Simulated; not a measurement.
# Cr8Bi4, PBE: a self-consistent calculation at fixed positions

Program: an electronic-structure code (development build), plane waves with its own PAW datasets. The cell is a known structure type with other elements put in, at an estimated volume. It was generated, and needn't be a real material.

## Input

Lengths are in Å, energies in eV and positions fractional. Keys for the starting density, mixing and convergence are left out.

```yaml
crystal:
  lattice:
    - [5.585449, 0.0, 0.0]
    - [-2.792725, 4.837144, 0.0]
    - [0.0, 0.0, 9.065596]
  atoms:
    - { symbol: Cr, position: [0.833, 0.666, 0.25] }
    - { symbol: Cr, position: [0.167, 0.833, 0.75] }
    - { symbol: Cr, position: [0.334, 0.167, 0.25] }
    - { symbol: Cr, position: [0.167, 0.334, 0.75] }
    - { symbol: Cr, position: [0.833, 0.167, 0.25] }
    - { symbol: Cr, position: [0.666, 0.833, 0.75] }
    - { symbol: Cr, position: [0.0, 0.0, 0.0] }
    - { symbol: Cr, position: [0.0, 0.0, 0.5] }
    - { symbol: Bi, position: [0.3333, 0.6667, 0.0625] }
    - { symbol: Bi, position: [0.6666, 0.3333, 0.5625] }
    - { symbol: Bi, position: [0.3333, 0.6667, 0.4375] }
    - { symbol: Bi, position: [0.6667, 0.3334, 0.9375] }
kpoints:
  mp_grid: { grid: [4, 4, 2], shift: [0.0, 0.0, 0.5] }
magnetization:
  spin_polarized: false
scf:
  occupations: { method: fermi_dirac, width: 0.0183 }
  lower_state_search: "off"
hamiltonian:
  pseudopotentials: { kind: paw }
  xc: pbe
basis:
  ecutwfc: 420
```

## Result

- Free energy: -76595.8240 eV per cell, -6382.9853 eV per atom (its zero depends on the PAW datasets)
- Energy extrapolated to zero smearing: -76595.8142 eV per cell
- Valence electrons: 172
- k-points at the start of the run: 10
- Spin: not polarised

Electrons near each atom are the smooth valence density's integral over a sphere (radii in Å: Cr 1.40, Bi 1.40). The spheres may overlap, only waves up to 11 Å⁻¹ are summed, and the values aren't ionic charges.

| Atom | Electrons |
|---|---|
| Cr 1 | 13.07 |
| Cr 2 | 13.07 |
| Cr 3 | 13.07 |
| Cr 4 | 13.07 |
| Cr 5 | 13.07 |
| Cr 6 | 13.07 |
| Cr 7 | 13.07 |
| Cr 8 | 13.07 |
| Bi 9 | 12.76 |
| Bi 10 | 12.76 |
| Bi 11 | 12.76 |
| Bi 12 | 12.76 |

Long-wave Fourier components of the smooth valence density, as its integral over the cell times exp(-iG·r), in electrons:

| h k l | d, Å | Re | Im |
|---|---|---|---|
| 0 1 0 | 4.837 | 12.6 | 0.00 |
| 1 0 0 | 4.837 | 12.6 | 0.00 |
| 1 -1 0 | 4.837 | 12.6 | -0.01 |
| 0 0 2 | 4.533 | -15.2 | 0.00 |
| 0 1 1 | 4.268 | -5.63 | 0.00 |
| 0 1 -1 | 4.268 | 5.61 | 0.01 |
| 1 0 1 | 4.268 | 5.63 | 0.00 |
| 1 0 -1 | 4.268 | -5.61 | 0.01 |
| 1 -1 1 | 4.268 | -5.62 | 0.00 |
| 1 -1 -1 | 4.268 | 5.62 | 0.00 |
| 0 1 2 | 3.308 | -2.30 | 0.00 |
| 0 1 -2 | 3.308 | -2.29 | 0.01 |
| 1 0 2 | 3.308 | -2.30 | 0.00 |
| 1 0 -2 | 3.308 | -2.29 | -0.01 |

This state isn't known to be the ground state.
